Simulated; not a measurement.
# Sb4Se3I4, revPBE: a self-consistent calculation at fixed positions

Program: an electronic-structure code (development build), plane waves with its own PAW datasets. The cell is a crystal's, with a point defect. It was generated, and needn't be a real material.

## Input

Lengths are in Å, energies in eV and positions fractional. Keys for the starting density, mixing and convergence are left out.

```yaml
crystal:
  lattice:
    - [8.441472, -0.00094, -0.056266]
    - [-0.000446, 4.161477, -0.029508]
    - [-0.067353, -0.074446, 9.996174]
  atoms:
    - { symbol: Sb, position: [0.111827, 0.255251, 0.12933] }
    - { symbol: Sb, position: [0.367908, 0.754324, 0.641125] }
    - { symbol: Sb, position: [0.599011, 0.28209, 0.362145] }
    - { symbol: Sb, position: [0.892662, 0.780413, 0.866318] }
    - { symbol: Se, position: [0.827501, 0.182137, 0.036369] }
    - { symbol: Se, position: [0.670651, 0.761331, 0.547526] }
    - { symbol: Se, position: [0.149773, 0.715955, 0.956197] }
    - { symbol: I, position: [0.504848, 0.291488, 0.831374] }
    - { symbol: I, position: [0.986881, 0.738474, 0.319892] }
    - { symbol: I, position: [0.013707, 0.297195, 0.675184] }
    - { symbol: I, position: [0.454466, 0.727155, 0.178487] }
kpoints:
  mp_grid: { grid: [2, 4, 2], shift: [0.5, 0.0, 0.0] }
magnetization:
  spin_polarized: false
scf:
  occupations: { method: fermi_dirac, width: 0.0184 }
  lower_state_search: "off"
hamiltonian:
  pseudopotentials: { kind: paw }
  xc: revpbe
basis:
  ecutwfc: 420
```

## Result

- Free energy: -72460.2533 eV per cell, -6587.2958 eV per atom (its zero depends on the PAW datasets)
- Energy extrapolated to zero smearing: -72460.2533 eV per cell
- Valence electrons: 176
- k-points at the start of the run: 8
- Spin: not polarised

Electrons near each atom are the smooth valence density's integral over a sphere (radii in Å: Sb 1.40, Se 1.40, I 1.40). The spheres may overlap, only waves up to 11 Å⁻¹ are summed, and the values aren't ionic charges.

| Atom | Electrons |
|---|---|
| Sb 1 | 13.00 |
| Sb 2 | 12.81 |
| Sb 3 | 12.88 |
| Sb 4 | 13.21 |
| Se 5 | 15.15 |
| Se 6 | 14.91 |
| Se 7 | 15.24 |
| I 8 | 15.06 |
| I 9 | 15.09 |
| I 10 | 15.10 |
| I 11 | 15.11 |

Long-wave Fourier components of the smooth valence density, as its integral over the cell times exp(-iG·r), in electrons:

| h k l | d, Å | Re | Im |
|---|---|---|---|
| 0 0 1 | 9.995 | 16.8 | 4.94 |
| 1 0 0 | 8.441 | 10.0 | 8.01 |
| 1 0 -1 | 6.492 | 19.4 | -11.8 |
| 1 0 1 | 6.407 | 22.3 | -11.7 |
| 0 0 2 | 4.997 | -3.69 | -6.07 |
| 1 0 -2 | 4.326 | 23.4 | 11.5 |
| 1 0 2 | 4.275 | -9.20 | 14.6 |
| 2 0 0 | 4.221 | 37.1 | -5.98 |
| 0 1 0 | 4.161 | -6.41 | 14.5 |
| 2 0 -1 | 3.907 | 8.87 | 14.0 |
| 2 0 1 | 3.869 | -15.0 | 7.77 |
| 0 1 -1 | 3.861 | 1.91 | -10.1 |
| 0 1 1 | 3.822 | 5.23 | -13.4 |
| 1 -1 0 | 3.733 | -7.42 | 9.98 |

This state isn't known to be the ground state.
